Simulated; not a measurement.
# B2Fe2Ho, PBE: a self-consistent calculation at fixed positions

Program: an electronic-structure code (development build), plane waves with its own PAW datasets. The cell is strained, with displaced atoms. It was generated, and needn't be a real material.

## Input

Lengths are in Å, energies in eV and positions fractional. Keys for the starting density, mixing and convergence are left out.

```yaml
crystal:
  lattice:
    - [-0.014649, 3.49213, 0.049125]
    - [3.608003, -0.014649, 0.006515]
    - [1.787972, 1.673104, -4.462585]
  atoms:
    - { symbol: B, position: [0.392837, 0.35943, 0.302722] }
    - { symbol: B, position: [0.615614, 0.572644, 0.77628] }
    - { symbol: Fe, position: [0.706947, 0.258968, 0.521389] }
    - { symbol: Fe, position: [0.247926, 0.723746, 0.537544] }
    - { symbol: Ho, position: [0.021605, 0.018196, 0.981536] }
kpoints:
  mp_grid: { grid: [6, 5, 4], shift: [0.0, 0.5, 0.0] }
magnetization:
  spin_polarized: true
scf:
  occupations: { method: cold, width: 0.1698 }
hamiltonian:
  pseudopotentials: { kind: paw }
  xc: pbe
basis:
  ecutwfc: 420
```

## Result

- Free energy: -20592.7576 eV per cell, -4118.5515 eV per atom (its zero depends on the PAW datasets)
- Energy extrapolated to zero smearing: -20592.7553 eV per cell
- Valence electrons: 59
- k-points at the start of the run: 62
- Spin: collinear
- Total spin moment of the cell: about 5.3 μB

Electrons near each atom are the smooth valence density's integral over a sphere (radii in Å: B 1.15, Fe 1.40, Ho 1.40). The spheres may overlap, only waves up to 11 Å⁻¹ are summed, and the values aren't ionic charges. The spin moments are the program's own, from other spheres that don't overlap.

| Atom | Electrons | Spin moment, μB |
|---|---|---|
| B 1 | 3.24 | -0.04 |
| B 2 | 3.08 | -0.05 |
| Fe 3 | 16.76 | 0.67 |
| Fe 4 | 16.58 | 0.87 |
| Ho 5 | 19.12 | 3.77 |

Long-wave Fourier components of the smooth valence density, as its integral over the cell times exp(-iG·r), in electrons:

| h k l | d, Å | Re | Im |
|---|---|---|---|
| 0 0 1 | 4.489 | -10.5 | 7.09 |
| 0 1 0 | 3.352 | 9.16 | -2.38 |
| 0 1 1 | 3.343 | 14.1 | -0.11 |
| 1 0 0 | 3.286 | 8.65 | -2.31 |
| 1 0 1 | 3.223 | 16.8 | 0.02 |
| 1 -1 0 | 2.519 | -6.08 | -2.54 |
| 1 1 1 | 2.498 | -6.81 | -1.93 |
| 0 1 -1 | 2.308 | 14.6 | -1.20 |
| 1 0 -1 | 2.305 | 13.1 | -1.95 |
| 0 1 2 | 2.299 | 11.9 | 0.91 |
| 0 0 2 | 2.244 | 26.1 | -3.53 |
| 1 0 2 | 2.240 | 7.44 | 1.28 |
| 1 -1 -1 | 2.214 | 27.5 | 3.50 |
| 1 1 0 | 2.205 | 28.3 | 1.12 |

This state isn't known to be the ground state. An open f shell has many self-consistent states, and a run often ends in a higher one.
